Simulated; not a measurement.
# LuBi2O4Br, r2SCAN: a self-consistent calculation at fixed positions

Program: an electronic-structure code (development build), plane waves with its own PAW datasets. The cell is strained, with displaced atoms. It was generated, and needn't be a real material.

## Input

Lengths are in Å, energies in eV and positions fractional. Keys for the starting density, mixing and convergence are left out.

```yaml
crystal:
  lattice:
    - [3.971665, -0.000276, -0.001162]
    - [-0.000276, 3.981811, -0.00095]
    - [-0.002758, -0.002256, 9.441169]
  atoms:
    - { symbol: Lu, position: [0.020023, 0.020225, 0.006859] }
    - { symbol: Bi, position: [0.465808, 0.506072, 0.715103] }
    - { symbol: Bi, position: [0.444398, 0.503768, 0.272393] }
    - { symbol: O, position: [0.537596, 0.035382, 0.840054] }
    - { symbol: O, position: [0.976662, 0.505271, 0.845451] }
    - { symbol: O, position: [0.495698, 0.991021, 0.155146] }
    - { symbol: O, position: [0.017011, 0.529898, 0.134019] }
    - { symbol: Br, position: [0.980774, 0.007233, 0.514036] }
kpoints:
  mp_grid: { grid: [5, 5, 2], shift: [0.0, 0.0, 0.0] }
magnetization:
  spin_polarized: false
scf:
  occupations: { method: fermi_dirac, width: 0.0642 }
  lower_state_search: "off"
hamiltonian:
  pseudopotentials: { kind: paw }
  xc: r2scan
total_charge: -1
basis:
  ecutwfc: 500
```

## Result

- Free energy: -44627.4958 eV per cell, -5578.4370 eV per atom (its zero depends on the PAW datasets)
- Energy extrapolated to zero smearing: -44627.4767 eV per cell
- Valence electrons: 87
- k-points at the start of the run: 26
- Spin: not polarised

Electrons near each atom are the smooth valence density's integral over a sphere (radii in Å: Lu 1.40, Bi 1.40, O 0.95, Br 1.40). The spheres may overlap, only waves up to 11 Å⁻¹ are summed, and the values aren't ionic charges.

| Atom | Electrons |
|---|---|
| Lu 1 | 22.76 |
| Bi 2 | 12.69 |
| Bi 3 | 12.81 |
| O 4 | 5.66 |
| O 5 | 5.65 |
| O 6 | 5.70 |
| O 7 | 5.73 |
| Br 8 | 6.15 |

Long-wave Fourier components of the smooth valence density, as its integral over the cell times exp(-iG·r), in electrons:

| h k l | d, Å | Re | Im |
|---|---|---|---|
| 0 0 1 | 9.441 | 26.0 | -0.07 |
| 0 0 2 | 4.721 | -1.90 | -4.70 |
| 0 1 0 | 3.982 | 3.70 | -1.77 |
| 1 0 0 | 3.972 | 4.74 | -6.16 |
| 0 1 -1 | 3.670 | 16.2 | -1.34 |
| 0 1 1 | 3.668 | 19.2 | -2.78 |
| 1 0 -1 | 3.662 | 22.4 | -1.10 |
| 1 0 1 | 3.660 | 15.5 | -1.56 |
| 0 0 3 | 3.147 | 5.24 | -2.54 |
| 0 1 -2 | 3.044 | 31.7 | -1.76 |
| 0 1 2 | 3.043 | 35.2 | -3.44 |
| 1 0 -2 | 3.040 | 37.9 | 2.46 |
| 1 0 2 | 3.038 | 33.3 | 0.81 |
| 1 -1 0 | 2.812 | 15.6 | 4.01 |

This state isn't known to be the ground state.
